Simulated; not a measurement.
# Si2Ni2Yb, a composed functional: a self-consistent calculation at fixed positions

Program: an electronic-structure code (development build), plane waves with its own PAW datasets. The cell is a known structure type with other elements put in, at an estimated volume. It was generated, and needn't be a real material.

## Input

Lengths are in Å, energies in eV and positions fractional. Keys for the starting density, mixing and convergence are left out.

```yaml
crystal:
  lattice:
    - [0.0, 3.884938, 0.0]
    - [3.884938, 0.0, 0.0]
    - [1.942469, 1.942469, -4.72311]
  atoms:
    - { symbol: Si, position: [0.375, 0.375, 0.25] }
    - { symbol: Si, position: [0.625, 0.625, 0.75] }
    - { symbol: Ni, position: [0.75, 0.25, 0.5] }
    - { symbol: Ni, position: [0.25, 0.75, 0.5] }
    - { symbol: Yb, position: [0.0, 0.0, 0.0] }
kpoints:
  mp_grid: { grid: [3, 3, 2], shift: [0, 0, 0] }
magnetization:
  spin_polarized: false
scf:
  occupations: { method: cold, width: 0.0694 }
hamiltonian:
  pseudopotentials: { kind: paw }
  xc:
    exchange: pbe
    correlation: pbe
    exx: { coeff: 0.165, omega: 0.162 }
basis:
  ecutwfc: 420
```

## Result

The hybrid ran on the mesh above. Its free energy and density were then corrected to a 5×5×4 mesh, by adding the change that a PBE run showed between the two meshes.

- Free energy: -26746.4648 eV per cell, -5349.2930 eV per atom (its zero depends on the PAW datasets)
- Valence electrons: 68
- k-points at the start of the run: 8
- Spin: not polarised

Electrons near each atom are the smooth valence density's integral over a sphere (radii in Å: Si 1.40, Ni 1.38, Yb 1.40). The spheres may overlap, only waves up to 11 Å⁻¹ are summed, and the values aren't ionic charges.

| Atom | Electrons |
|---|---|
| Si 1 | 3.83 |
| Si 2 | 3.83 |
| Ni 3 | 18.19 |
| Ni 4 | 18.19 |
| Yb 5 | 22.20 |

Long-wave Fourier components of the smooth valence density, as its integral over the cell times exp(-iG·r), in electrons:

| h k l | d, Å | Re | Im |
|---|---|---|---|
| 0 0 1 | 4.723 | -11.8 | 0.00 |
| 0 1 0 | 3.593 | 15.8 | 0.00 |
| 0 1 1 | 3.593 | 15.8 | 0.00 |
| 1 0 0 | 3.593 | 15.8 | 0.00 |
| 1 0 1 | 3.593 | 15.8 | 0.00 |
| 1 1 1 | 2.747 | -8.90 | 0.00 |
| 1 -1 0 | 2.747 | -8.93 | 0.00 |
| 0 1 2 | 2.446 | 15.0 | 0.00 |
| 0 1 -1 | 2.446 | 15.0 | 0.00 |
| 1 0 2 | 2.446 | 15.0 | 0.00 |
| 1 0 -1 | 2.446 | 15.0 | 0.00 |
| 1 1 0 | 2.375 | 37.9 | 0.00 |
| 1 1 2 | 2.375 | 37.9 | 0.00 |
| 1 -1 1 | 2.375 | 37.8 | 0.00 |

This state isn't known to be the ground state.
